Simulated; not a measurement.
# LaCuGa3, PBE +U: a self-consistent calculation at fixed positions

Program: an electronic-structure code (development build), plane waves with its own PAW datasets. The cell is strained, with displaced atoms. It was generated, and needn't be a real material.

## Input

Lengths are in Å, energies in eV and positions fractional. Keys for the starting density, mixing and convergence are left out.

```yaml
crystal:
  lattice:
    - [-0.042416, 4.449232, -0.001911]
    - [4.440799, -0.042416, -0.077104]
    - [2.293222, 2.205739, -5.284951]
  atoms:
    - { symbol: La, position: [0.07866, 0.115212, 0.710717] }
    - { symbol: Cu, position: [0.431824, 0.462429, 0.004864] }
    - { symbol: Ga, position: [0.89972, 0.318532, 0.253178] }
    - { symbol: Ga, position: [0.442037, 0.792271, 0.260295] }
    - { symbol: Ga, position: [0.783406, 0.735305, 0.475658] }
kpoints:
  mp_grid: { grid: [5, 5, 4], shift: [0.0, 0.0, 0.5] }
magnetization:
  spin_polarized: false
scf:
  occupations: { method: methfessel_paxton, width: 0.1794 }
  lower_state_search: "off"
hamiltonian:
  pseudopotentials: { kind: paw }
  xc: pbe
  hubbard:
    projectors: all-electron-ortho-atomic
    sites: [{ species: Cu, l: d, u_eff: 4.21 }]
basis:
  ecutwfc: 420
```

## Result

- Free energy: -24225.0644 eV per cell, -4845.0129 eV per atom (its zero depends on the PAW datasets)
- Energy extrapolated to zero smearing: -24225.0645 eV per cell
- Valence electrons: 69
- k-points at the start of the run: 50
- Spin: not polarised

Electrons near each atom are the smooth valence density's integral over a sphere (radii in Å: La 1.40, Cu 1.40, Ga 1.40). The spheres may overlap, only waves up to 11 Å⁻¹ are summed, and the values aren't ionic charges.

| Atom | Electrons |
|---|---|
| La 1 | 8.19 |
| Cu 2 | 18.56 |
| Ga 3 | 12.21 |
| Ga 4 | 12.13 |
| Ga 5 | 12.28 |

Eigenvalues of the Hubbard occupation matrices (for one spin):

- Cu 2 3d: 0.97 0.98 0.98 0.98 0.98

Long-wave Fourier components of the smooth valence density, as its integral over the cell times exp(-iG·r), in electrons:

| h k l | d, Å | Re | Im |
|---|---|---|---|
| 0 0 1 | 5.243 | 3.30 | -17.5 |
| 0 1 1 | 4.140 | -10.2 | -6.97 |
| 1 0 1 | 4.097 | -11.4 | -9.52 |
| 1 0 0 | 4.093 | -8.65 | 3.05 |
| 0 1 0 | 4.036 | -14.0 | 3.22 |
| 1 -1 0 | 3.172 | 14.1 | 13.3 |
| 1 1 1 | 3.112 | 6.23 | 9.52 |
| 0 1 2 | 2.794 | -20.1 | 6.11 |
| 1 0 2 | 2.750 | -16.0 | 0.77 |
| 1 0 -1 | 2.747 | -19.5 | -17.7 |
| 1 -1 -1 | 2.744 | -4.94 | -9.57 |
| 1 1 2 | 2.707 | -0.48 | 25.4 |
| 0 1 -1 | 2.700 | -17.1 | -15.7 |
| 1 -1 1 | 2.686 | 15.3 | 18.2 |

This state isn't known to be the ground state.
